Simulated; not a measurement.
# B6, r2SCAN: a self-consistent calculation at fixed positions

Program: an electronic-structure code (development build), plane waves with its own PAW datasets. The cell is a crystal's, with a point defect. It was generated, and needn't be a real material.

## Input

Lengths are in Å, energies in eV and positions fractional. Keys for the starting density, mixing and convergence are left out.

```yaml
crystal:
  lattice:
    - [4.226571, 0.031425, -0.028221]
    - [0.031425, 4.245046, 0.038245]
    - [-0.028221, 0.038245, 4.255771]
  atoms:
    - { symbol: B, position: [0.218018, 0.508903, 0.505655] }
    - { symbol: B, position: [0.511822, 0.193862, 0.527446] }
    - { symbol: B, position: [0.802607, 0.486616, 0.516313] }
    - { symbol: B, position: [0.529889, 0.794889, 0.48893] }
    - { symbol: B, position: [0.510821, 0.504722, 0.230944] }
    - { symbol: B, position: [0.516129, 0.519257, 0.823755] }
kpoints:
  mp_grid: { grid: [4, 4, 4], shift: [0.5, 0.0, 0.5] }
magnetization:
  spin_polarized: false
scf:
  occupations: { method: cold, width: 0.0249 }
  lower_state_search: "off"
hamiltonian:
  pseudopotentials: { kind: paw }
  xc: r2scan
basis:
  ecutwfc: 500
```

## Result

- Free energy: -935.4726 eV per cell, -155.9121 eV per atom (its zero depends on the PAW datasets)
- Energy extrapolated to zero smearing: -935.4724 eV per cell
- Valence electrons: 18
- k-points at the start of the run: 32
- Spin: not polarised

Electrons near each atom are the smooth valence density's integral over a sphere (radii in Å: B 1.15). The spheres may overlap, only waves up to 11 Å⁻¹ are summed, and the values aren't ionic charges.

| Atom | Electrons |
|---|---|
| B 1 | 3.24 |
| B 2 | 3.20 |
| B 3 | 3.37 |
| B 4 | 3.40 |
| B 5 | 3.50 |
| B 6 | 3.12 |

Long-wave Fourier components of the smooth valence density, as its integral over the cell times exp(-iG·r), in electrons:

| h k l | d, Å | Re | Im |
|---|---|---|---|
| 0 0 1 | 4.255 | -6.84 | 0.23 |
| 0 1 0 | 4.244 | -6.79 | 0.30 |
| 1 0 0 | 4.226 | -6.86 | 0.81 |
| 0 1 1 | 3.033 | 1.35 | 0.12 |
| 1 0 -1 | 3.019 | 1.38 | -0.40 |
| 1 1 0 | 3.017 | 1.20 | -0.37 |
| 1 0 1 | 2.978 | 1.06 | -0.13 |
| 0 1 -1 | 2.978 | 0.89 | -0.02 |
| 1 -1 0 | 2.972 | 1.17 | 0.18 |
| 1 1 1 | 2.465 | 1.54 | -0.34 |
| 1 -1 -1 | 2.462 | 1.43 | 0.10 |
| 1 1 -1 | 2.458 | 1.67 | 0.07 |
| 1 -1 1 | 2.412 | 1.76 | -0.39 |
| 0 0 2 | 2.127 | 1.77 | 0.01 |

This state isn't known to be the ground state.
